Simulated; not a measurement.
# Ni4Sb4Tb4, a composed functional: a self-consistent calculation at fixed positions

Program: an electronic-structure code (development build), plane waves with its own PAW datasets. The cell is a crystal's, with a point defect. It was generated, and needn't be a real material.

## Input

Lengths are in Å, energies in eV and positions fractional. Keys for the starting density, mixing and convergence are left out.

```yaml
crystal:
  lattice:
    - [6.226238, 0.075209, -0.007531]
    - [0.075209, 6.317532, -0.026378]
    - [-0.007531, -0.026378, 6.232526]
  atoms:
    - { symbol: Ni, position: [0.97897, 0.001422, 0.975499] }
    - { symbol: Ni, position: [0.508105, 0.027435, 0.501342] }
    - { symbol: Ni, position: [0.476426, 0.495429, 0.03215] }
    - { symbol: Ni, position: [0.004564, 0.478854, 0.522222] }
    - { symbol: Sb, position: [0.637921, 0.613584, 0.613787] }
    - { symbol: Sb, position: [0.868486, 0.36874, 0.131481] }
    - { symbol: Sb, position: [0.137843, 0.85937, 0.355951] }
    - { symbol: Tb, position: [0.370861, 0.151081, 0.881873] }
    - { symbol: Tb, position: [0.384714, 0.367034, 0.379759] }
    - { symbol: Tb, position: [0.113088, 0.629194, 0.881903] }
    - { symbol: Tb, position: [0.879892, 0.114069, 0.620855] }
    - { symbol: Sb, position: [0.616896, 0.874802, 0.141054] }
kpoints:
  mp_grid: { grid: [3, 3, 3], shift: [0.0, 0.5, 0.0] }
magnetization:
  spin_polarized: false
scf:
  occupations: { method: fermi_dirac, width: 0.1167 }
  lower_state_search: "off"
hamiltonian:
  pseudopotentials: { kind: paw }
  xc: { exchange: b88, correlation: vwn5 }
basis:
  ecutwfc: 420
```

## Result

- Free energy: -89949.0964 eV per cell, -7495.7580 eV per atom (its zero depends on the PAW datasets)
- Energy extrapolated to zero smearing: -89947.7979 eV per cell
- Valence electrons: 208
- k-points at the start of the run: 14
- Spin: not polarised

Electrons near each atom are the smooth valence density's integral over a sphere (radii in Å: Ni 1.38, Sb 1.40, Tb 1.40). The spheres may overlap, only waves up to 11 Å⁻¹ are summed, and the values aren't ionic charges.

| Atom | Electrons |
|---|---|
| Ni 1 | 17.95 |
| Ni 2 | 17.98 |
| Ni 3 | 17.97 |
| Ni 4 | 17.93 |
| Sb 5 | 13.29 |
| Sb 6 | 13.32 |
| Sb 7 | 13.25 |
| Tb 8 | 17.19 |
| Tb 9 | 17.33 |
| Tb 10 | 17.21 |
| Tb 11 | 17.25 |
| Sb 12 | 13.28 |

Long-wave Fourier components of the smooth valence density, as its integral over the cell times exp(-iG·r), in electrons:

| h k l | d, Å | Re | Im |
|---|---|---|---|
| 0 1 0 | 6.316 | -1.76 | -12.2 |
| 0 0 1 | 6.232 | -0.89 | 2.79 |
| 1 0 0 | 6.225 | 0.06 | -4.06 |
| 1 1 0 | 4.488 | 0.54 | 15.4 |
| 0 1 -1 | 4.455 | -2.49 | 1.56 |
| 0 1 1 | 4.418 | 2.39 | 11.5 |
| 1 0 -1 | 4.409 | 3.38 | -19.8 |
| 1 0 1 | 4.399 | 1.14 | 7.02 |
| 1 -1 0 | 4.381 | 1.57 | 0.21 |
| 1 1 -1 | 3.655 | 27.7 | 8.14 |
| 1 1 1 | 3.629 | 23.6 | -0.02 |
| 1 -1 1 | 3.591 | 26.0 | -4.14 |
| 1 -1 -1 | 3.577 | 25.4 | 0.13 |
| 0 2 0 | 3.158 | 49.6 | -5.53 |

This state isn't known to be the ground state.
